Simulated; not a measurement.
# Mn2F4, a composed functional: a self-consistent calculation at fixed positions

Program: an electronic-structure code (development build), plane waves with its own PAW datasets. The cell matches entry 9009076 of the Crystallography Open Database, at 1.017 times its volume per atom.

## Input

Lengths are in Å, energies in eV and positions fractional. Keys for the starting density, mixing and convergence are left out.

```yaml
crystal:
  lattice:
    - [4.90099, 0.0, 0.0]
    - [0.0, 4.90099, 0.0]
    - [0.0, 0.0, 3.328639]
  atoms:
    - { symbol: Mn, position: [0.0, 0.0, 0.0] }
    - { symbol: Mn, position: [0.5, 0.5, 0.5] }
    - { symbol: F, position: [0.305, 0.305, 0.0] }
    - { symbol: F, position: [0.195, 0.805, 0.5] }
    - { symbol: F, position: [0.695, 0.695, 0.0] }
    - { symbol: F, position: [0.805, 0.195, 0.5] }
kpoints:
  mp_grid: { grid: [4, 4, 5], shift: [0.0, 0.0, 0.5] }
magnetization:
  spin_polarized: false
scf:
  occupations: { method: gaussian, width: 0.0199 }
  lower_state_search: "off"
hamiltonian:
  pseudopotentials: { kind: paw }
  xc: { exchange: { rpbe: 0.65, rpw86: 0.35 }, correlation: lyp }
basis:
  ecutwfc: 420
```

## Result

- Free energy: -11073.1802 eV per cell, -1845.5300 eV per atom (its zero depends on the PAW datasets)
- Energy extrapolated to zero smearing: -11073.1770 eV per cell
- Valence electrons: 58
- k-points at the start of the run: 18
- Spin: not polarised

Electrons near each atom are the smooth valence density's integral over a sphere (radii in Å: Mn 1.40, F 0.96). The spheres may overlap, only waves up to 11 Å⁻¹ are summed, and the values aren't ionic charges.

| Atom | Electrons |
|---|---|
| Mn 1 | 14.15 |
| Mn 2 | 14.15 |
| F 3 | 6.68 |
| F 4 | 6.68 |
| F 5 | 6.68 |
| F 6 | 6.68 |

Long-wave Fourier components of the smooth valence density, as its integral over the cell times exp(-iG·r), in electrons:

| h k l | d, Å | Re | Im |
|---|---|---|---|
| 1 1 0 | 3.466 | 24.8 | 0.00 |
| 1 -1 0 | 3.466 | 24.8 | 0.00 |
| 0 1 1 | 2.754 | 12.6 | 0.00 |
| 0 1 -1 | 2.754 | 12.6 | 0.00 |
| 1 0 1 | 2.754 | 12.6 | 0.00 |
| 1 0 -1 | 2.754 | 12.6 | 0.00 |
| 0 2 0 | 2.450 | 3.41 | 0.00 |
| 2 0 0 | 2.450 | 3.41 | 0.00 |
| 1 1 1 | 2.401 | -16.7 | 0.00 |
| 1 1 -1 | 2.401 | -16.7 | 0.00 |
| 1 -1 1 | 2.401 | 16.7 | 0.00 |
| 1 -1 -1 | 2.401 | 16.7 | 0.00 |
| 1 2 0 | 2.192 | 10.5 | 0.00 |
| 1 -2 0 | 2.192 | -10.5 | 0.00 |

This state isn't known to be the ground state.
